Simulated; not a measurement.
# YNaSe2, PBE: a self-consistent calculation at fixed positions

Program: an electronic-structure code (development build), plane waves with its own PAW datasets. The cell is a known structure type with other elements put in, then strained and with its atoms displaced. It was generated, and needn't be a real material.

## Input

Lengths are in Å, energies in eV and positions fractional. Keys for the starting density, mixing and convergence are left out.

```yaml
crystal:
  lattice:
    - [3.912612, -0.095075, -0.1607]
    - [-2.038644, 3.403012, 0.035694]
    - [-0.236598, -2.330511, 7.231323]
  atoms:
    - { symbol: "Y", position: [0.506665, 0.997529, 0.492134] }
    - { symbol: Na, position: [0.020422, 0.014416, 0.013144] }
    - { symbol: Se, position: [0.250285, 0.465708, 0.715741] }
    - { symbol: Se, position: [0.79016, 0.537827, 0.30235] }
kpoints:
  mp_grid: { grid: [6, 6, 3], shift: [0.5, 0.5, 0.5] }
magnetization:
  spin_polarized: false
scf:
  occupations: { method: fermi_dirac, width: 0.0143 }
  lower_state_search: "off"
hamiltonian:
  pseudopotentials: { kind: paw }
  xc: pbe
basis:
  ecutwfc: 420
```

## Result

- Free energy: -16279.0281 eV per cell, -4069.7570 eV per atom (its zero depends on the PAW datasets)
- Energy extrapolated to zero smearing: -16279.0281 eV per cell
- Valence electrons: 52
- k-points at the start of the run: 54
- Spin: not polarised

Electrons near each atom are the smooth valence density's integral over a sphere (radii in Å: Y 1.40, Na 1.40, Se 1.40). The spheres may overlap, only waves up to 11 Å⁻¹ are summed, and the values aren't ionic charges.

| Atom | Electrons |
|---|---|
| Y 1 | 9.14 |
| Na 2 | 8.23 |
| Se 3 | 15.21 |
| Se 4 | 15.36 |

Long-wave Fourier components of the smooth valence density, as the integral over the cell of the density times exp(-iG·r), in electrons:

| h k l | d, Å | Re | Im |
|---|---|---|---|
| 0 0 1 | 7.181 | -9.06 | -0.64 |
| 0 0 2 | 3.591 | -7.46 | 1.83 |
| 1 -1 0 | 3.435 | 3.33 | -0.21 |
| 0 1 -1 | 3.326 | 2.12 | 0.18 |
| 1 0 -1 | 3.231 | -10.2 | 0.77 |
| 1 -1 1 | 3.229 | -9.80 | 3.03 |
| 1 0 0 | 3.221 | 3.99 | -0.99 |
| 0 1 0 | 3.174 | -9.76 | -0.29 |
| 1 -1 -1 | 2.982 | 32.2 | -1.46 |
| 0 1 -2 | 2.884 | 31.7 | 2.16 |
| 1 0 -2 | 2.733 | 10.1 | 0.78 |
| 1 0 1 | 2.713 | 29.3 | -4.74 |
| 1 -1 2 | 2.619 | 10.0 | -3.38 |
| 0 1 1 | 2.609 | 11.2 | -1.99 |

This state isn't known to be the ground state.
